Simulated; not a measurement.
# Cs2SrO2, PBE: a self-consistent calculation at fixed positions

Program: an electronic-structure code (development build), plane waves with its own PAW datasets. The cell is a known structure type with other elements put in, at an estimated volume. It was generated, and needn't be a real material.

## Input

Lengths are in Å, energies in eV and positions fractional. Keys for the starting density, mixing and convergence are left out.

```yaml
crystal:
  lattice:
    - [0.0, 4.212677, 0.0]
    - [4.212677, 0.0, 0.0]
    - [2.106338, 2.106338, -7.442967]
  atoms:
    - { symbol: Cs, position: [0.331, 0.331, 0.338] }
    - { symbol: Cs, position: [0.669, 0.669, 0.662] }
    - { symbol: Sr, position: [0.0, 0.0, 0.0] }
    - { symbol: O, position: [0.141, 0.141, 0.718] }
    - { symbol: O, position: [0.859, 0.859, 0.282] }
kpoints:
  mp_grid: { grid: [5, 5, 3], shift: [0.5, 0.5, 0.0] }
magnetization:
  spin_polarized: false
scf:
  occupations: { method: fermi_dirac }
  lower_state_search: "off"
hamiltonian:
  pseudopotentials: { kind: paw }
  xc: pbe
basis:
  ecutwfc: 420
```

## Result

- Free energy: -16020.9237 eV per cell, -3204.1847 eV per atom (its zero depends on the PAW datasets)
- Energy extrapolated to zero smearing: -16020.8952 eV per cell
- Valence electrons: 40
- k-points at the start of the run: 24
- Spin: not polarised

Electrons near each atom are the smooth valence density's integral over a sphere (radii in Å: Cs 1.40, Sr 1.40, O 0.95). The spheres may overlap, only waves up to 11 Å⁻¹ are summed, and the values aren't ionic charges.

| Atom | Electrons |
|---|---|
| Cs 1 | 6.73 |
| Cs 2 | 6.73 |
| Sr 3 | 8.44 |
| O 4 | 5.60 |
| O 5 | 5.60 |

Long-wave Fourier components of the smooth valence density, as its integral over the cell times exp(-iG·r), in electrons:

| h k l | d, Å | Re | Im |
|---|---|---|---|
| 0 0 1 | 7.443 | -1.76 | 0.00 |
| 0 1 0 | 4.053 | 8.47 | 0.00 |
| 0 1 1 | 4.053 | 8.47 | 0.00 |
| 1 0 0 | 4.053 | 8.47 | 0.00 |
| 1 0 1 | 4.053 | 8.47 | 0.00 |
| 0 0 2 | 3.721 | -8.07 | 0.00 |
| 0 1 2 | 3.211 | 3.37 | 0.00 |
| 0 1 -1 | 3.211 | 3.37 | 0.00 |
| 1 0 2 | 3.211 | 3.37 | 0.00 |
| 1 0 -1 | 3.211 | 3.37 | 0.00 |
| 1 1 1 | 2.979 | 19.9 | 0.00 |
| 1 -1 0 | 2.979 | 19.9 | 0.00 |
| 1 -1 1 | 2.765 | 0.04 | 0.00 |
| 1 -1 -1 | 2.765 | 0.04 | 0.00 |

This state isn't known to be the ground state.
